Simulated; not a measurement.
# NaBiCs2Cl6, BLYP: a self-consistent calculation at fixed positions

Program: an electronic-structure code (development build), plane waves with its own PAW datasets. The cell is a slab in vacuum. It was generated, and needn't be a real material.

## Input

Lengths are in Å, energies in eV and positions fractional. Keys for the starting density, mixing and convergence are left out.

```yaml
crystal:
  lattice:
    - [7.466102, 0.0, 0.0]
    - [3.581619, 6.510125, 0.0]
    - [0.0, 0.0, 16.135883]
  atoms:
    - { symbol: Na, position: [0.046619, 0.050465, 0.048307] }
    - { symbol: Bi, position: [0.713476, 0.696891, 0.249132] }
    - { symbol: Cs, position: [0.38407, 0.382779, 0.144883] }
    - { symbol: Cs, position: [0.037576, 0.036357, 0.342221] }
    - { symbol: Cl, position: [0.872987, 0.36769, 0.154742] }
    - { symbol: Cl, position: [0.356244, 0.879915, 0.145543] }
    - { symbol: Cl, position: [0.539852, 0.01465, 0.340562] }
    - { symbol: Cl, position: [0.046018, 0.512434, 0.342881] }
    - { symbol: Cl, position: [0.561182, 0.537359, 0.341542] }
    - { symbol: Cl, position: [0.864796, 0.858029, 0.151515] }
kpoints:
  mp_grid: { grid: [3, 3, 1], shift: [0.0, 0.0, 0.0] }
magnetization:
  spin_polarized: false
scf:
  occupations: { method: gaussian, width: 0.1972 }
  lower_state_search: "off"
hamiltonian:
  pseudopotentials: { kind: paw }
  xc: blyp
basis:
  ecutwfc: 420
```

## Result

- Free energy: -31815.6021 eV per cell, -3181.5602 eV per atom (its zero depends on the PAW datasets)
- Energy extrapolated to zero smearing: -31815.6021 eV per cell
- Valence electrons: 84
- k-points at the start of the run: 5
- Spin: not polarised

Electrons near each atom are the smooth valence density's integral over a sphere (radii in Å: Na 1.40, Bi 1.40, Cs 1.40, Cl 1.28). The spheres may overlap, only waves up to 11 Å⁻¹ are summed, and the values aren't ionic charges.

| Atom | Electrons |
|---|---|
| Na 1 | 8.22 |
| Bi 2 | 12.74 |
| Cs 3 | 6.66 |
| Cs 4 | 6.66 |
| Cl 5 | 6.25 |
| Cl 6 | 6.22 |
| Cl 7 | 6.22 |
| Cl 8 | 6.18 |
| Cl 9 | 6.24 |
| Cl 10 | 6.26 |

Long-wave Fourier components of the smooth valence density, as the integral over the cell of the density times exp(-iG·r), in electrons:

| h k l | d, Å | Re | Im |
|---|---|---|---|
| 0 0 1 | 16.136 | 9.64 | -65.4 |
| 0 0 2 | 8.068 | -25.4 | -6.18 |
| 1 0 0 | 6.542 | 5.07 | 10.2 |
| 0 1 0 | 6.510 | 3.26 | 9.19 |
| 1 1 0 | 6.412 | -4.04 | -13.1 |
| 1 0 1 | 6.062 | 17.9 | -2.82 |
| 1 0 -1 | 6.062 | -5.48 | -2.84 |
| 0 1 1 | 6.037 | 17.3 | -0.23 |
| 0 1 -1 | 6.037 | -3.92 | -3.91 |
| 1 1 1 | 5.958 | -2.74 | 5.45 |
| 1 1 -1 | 5.958 | 16.3 | -11.3 |
| 0 0 3 | 5.379 | 5.46 | -6.22 |
| 1 0 2 | 5.081 | 5.93 | -17.2 |
| 1 0 -2 | 5.081 | 9.80 | -10.4 |

This state isn't known to be the ground state.
